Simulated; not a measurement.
# Re4Se8Ge, r2SCAN: a self-consistent calculation at fixed positions

Program: an electronic-structure code (development build), plane waves with its own PAW datasets. The cell is a known structure type with other elements put in, then strained and with its atoms displaced. It was generated, and needn't be a real material.

## Input

Lengths are in Å, energies in eV and positions fractional. Keys for the starting density, mixing and convergence are left out.

```yaml
crystal:
  lattice:
    - [3.641055, 2.099977, 5.80071]
    - [-3.560689, 2.076879, 5.759096]
    - [0.02018, -4.185186, 5.782889]
  atoms:
    - { symbol: Re, position: [0.419248, 0.399619, 0.375802] }
    - { symbol: Re, position: [0.39666, 0.790006, 0.407572] }
    - { symbol: Re, position: [0.399004, 0.394411, 0.808186] }
    - { symbol: Re, position: [0.809434, 0.409316, 0.396266] }
    - { symbol: Se, position: [0.648626, 0.606411, 0.642122] }
    - { symbol: Se, position: [0.620568, 0.108528, 0.630215] }
    - { symbol: Se, position: [0.64539, 0.646823, 0.076941] }
    - { symbol: Se, position: [0.083459, 0.646431, 0.632566] }
    - { symbol: Se, position: [0.162562, 0.127492, 0.147297] }
    - { symbol: Se, position: [0.141124, 0.594376, 0.132105] }
    - { symbol: Se, position: [0.130044, 0.157437, 0.599957] }
    - { symbol: Se, position: [0.60202, 0.127679, 0.159627] }
    - { symbol: Ge, position: [0.006656, 0.987312, 0.994268] }
kpoints:
  mp_grid: { grid: [3, 3, 3], shift: [0.0, 0.0, 0.0] }
magnetization:
  spin_polarized: false
scf:
  occupations: { method: tetrahedron }
  lower_state_search: "off"
hamiltonian:
  pseudopotentials: { kind: paw }
  xc: r2scan
basis:
  ecutwfc: 500
```

## Result

- Free energy: -91652.1093 eV per cell, -7050.1623 eV per atom (its zero depends on the PAW datasets)
- Valence electrons: 202
- k-points at the start of the run: 14
- Spin: not polarised

Electrons near each atom are the smooth valence density's integral over a sphere (radii in Å: Re 1.40, Se 1.40, Ge 1.40). The spheres may overlap, only waves up to 11 Å⁻¹ are summed, and the values aren't ionic charges.

| Atom | Electrons |
|---|---|
| Re 1 | 13.83 |
| Re 2 | 13.75 |
| Re 3 | 13.80 |
| Re 4 | 13.83 |
| Se 5 | 15.50 |
| Se 6 | 15.40 |
| Se 7 | 15.23 |
| Se 8 | 15.20 |
| Se 9 | 15.13 |
| Se 10 | 15.21 |
| Se 11 | 15.13 |
| Se 12 | 15.17 |
| Ge 13 | 13.17 |

Long-wave Fourier components of the smooth valence density, as its integral over the cell times exp(-iG·r), in electrons:

| h k l | d, Å | Re | Im |
|---|---|---|---|
| 1 0 0 | 5.909 | -14.7 | -9.70 |
| 0 0 1 | 5.901 | -14.0 | -11.4 |
| 0 1 0 | 5.842 | -16.8 | -10.7 |
| 1 1 1 | 5.781 | -11.8 | 11.6 |
| 1 0 1 | 5.084 | 9.22 | 0.55 |
| 1 1 0 | 5.080 | 10.0 | 1.00 |
| 0 1 1 | 5.054 | 13.0 | 2.04 |
| 1 0 -1 | 3.627 | 15.7 | -4.86 |
| 0 1 -1 | 3.607 | 16.1 | 7.08 |
| 1 -1 0 | 3.601 | 15.2 | -8.23 |
| 2 1 1 | 3.581 | 17.2 | 7.05 |
| 1 1 2 | 3.568 | 15.0 | 0.95 |
| 1 2 1 | 3.541 | 15.3 | -7.36 |
| 1 1 -1 | 3.086 | 11.4 | 10.4 |

This state isn't known to be the ground state.
